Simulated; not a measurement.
# Ca4Si4Zn4, r2SCAN: a self-consistent calculation at fixed positions

Program: an electronic-structure code (development build), plane waves with its own PAW datasets. The cell is a known structure type with other elements put in, then strained and with its atoms displaced. It was generated, and needn't be a real material.

## Input

Lengths are in Å, energies in eV and positions fractional. Keys for the starting density, mixing and convergence are left out.

```yaml
crystal:
  lattice:
    - [7.555276, 0.036297, -0.010283]
    - [0.021512, 4.371185, 0.00612]
    - [-0.011459, 0.011507, 8.321732]
  atoms:
    - { symbol: Ca, position: [0.012562, 0.235731, 0.683272] }
    - { symbol: Ca, position: [0.48151, 0.766685, 0.175671] }
    - { symbol: Ca, position: [0.519137, 0.234426, 0.829984] }
    - { symbol: Ca, position: [0.989106, 0.750765, 0.318296] }
    - { symbol: Si, position: [0.270144, 0.251629, 0.389336] }
    - { symbol: Si, position: [0.224697, 0.762717, 0.880624] }
    - { symbol: Si, position: [0.764386, 0.245672, 0.119033] }
    - { symbol: Si, position: [0.747681, 0.743732, 0.612111] }
    - { symbol: Zn, position: [0.143811, 0.252383, 0.067232] }
    - { symbol: Zn, position: [0.355056, 0.749584, 0.553957] }
    - { symbol: Zn, position: [0.645531, 0.243556, 0.42929] }
    - { symbol: Zn, position: [0.863393, 0.764213, 0.945947] }
kpoints:
  mp_grid: { grid: [3, 4, 2], shift: [0.5, 0.5, 0.0] }
magnetization:
  spin_polarized: false
scf:
  occupations: { method: cold, width: 0.0399 }
  lower_state_search: "off"
hamiltonian:
  pseudopotentials: { kind: paw }
  xc: r2scan
basis:
  ecutwfc: 500
```

## Result

- Free energy: -23149.9659 eV per cell, -1929.1638 eV per atom (its zero depends on the PAW datasets)
- Energy extrapolated to zero smearing: -23149.9659 eV per cell
- Valence electrons: 104
- k-points at the start of the run: 12
- Spin: not polarised

Electrons near each atom are the smooth valence density's integral over a sphere (radii in Å: Ca 1.40, Si 1.40, Zn 1.40). The spheres may overlap, only waves up to 11 Å⁻¹ are summed, and the values aren't ionic charges.

| Atom | Electrons |
|---|---|
| Ca 1 | 8.40 |
| Ca 2 | 8.39 |
| Ca 3 | 8.36 |
| Ca 4 | 8.40 |
| Si 5 | 3.15 |
| Si 6 | 3.12 |
| Si 7 | 3.15 |
| Si 8 | 3.09 |
| Zn 9 | 11.09 |
| Zn 10 | 11.08 |
| Zn 11 | 11.08 |
| Zn 12 | 11.11 |

Long-wave Fourier components of the smooth valence density, as the integral over the cell of the density times exp(-iG·r), in electrons:

| h k l | d, Å | Re | Im |
|---|---|---|---|
| 0 0 1 | 8.322 | 0.84 | -2.05 |
| 1 0 0 | 7.555 | 1.00 | -0.29 |
| 1 0 -1 | 5.601 | 11.4 | -0.40 |
| 1 0 1 | 5.586 | 11.2 | 1.12 |
| 0 1 0 | 4.371 | 3.41 | -0.01 |
| 0 0 2 | 4.161 | 11.9 | 0.63 |
| 0 1 1 | 3.874 | 5.37 | 0.26 |
| 0 1 -1 | 3.865 | -3.48 | -1.09 |
| 1 1 0 | 3.800 | 0.53 | 1.53 |
| 2 0 0 | 3.777 | 10.3 | 0.15 |
| 1 -1 0 | 3.768 | -1.39 | 0.23 |
| 1 0 -2 | 3.649 | 14.4 | 1.17 |
| 1 0 2 | 3.640 | -15.9 | -1.96 |
| 1 1 1 | 3.458 | -20.4 | 1.88 |

This state isn't known to be the ground state.
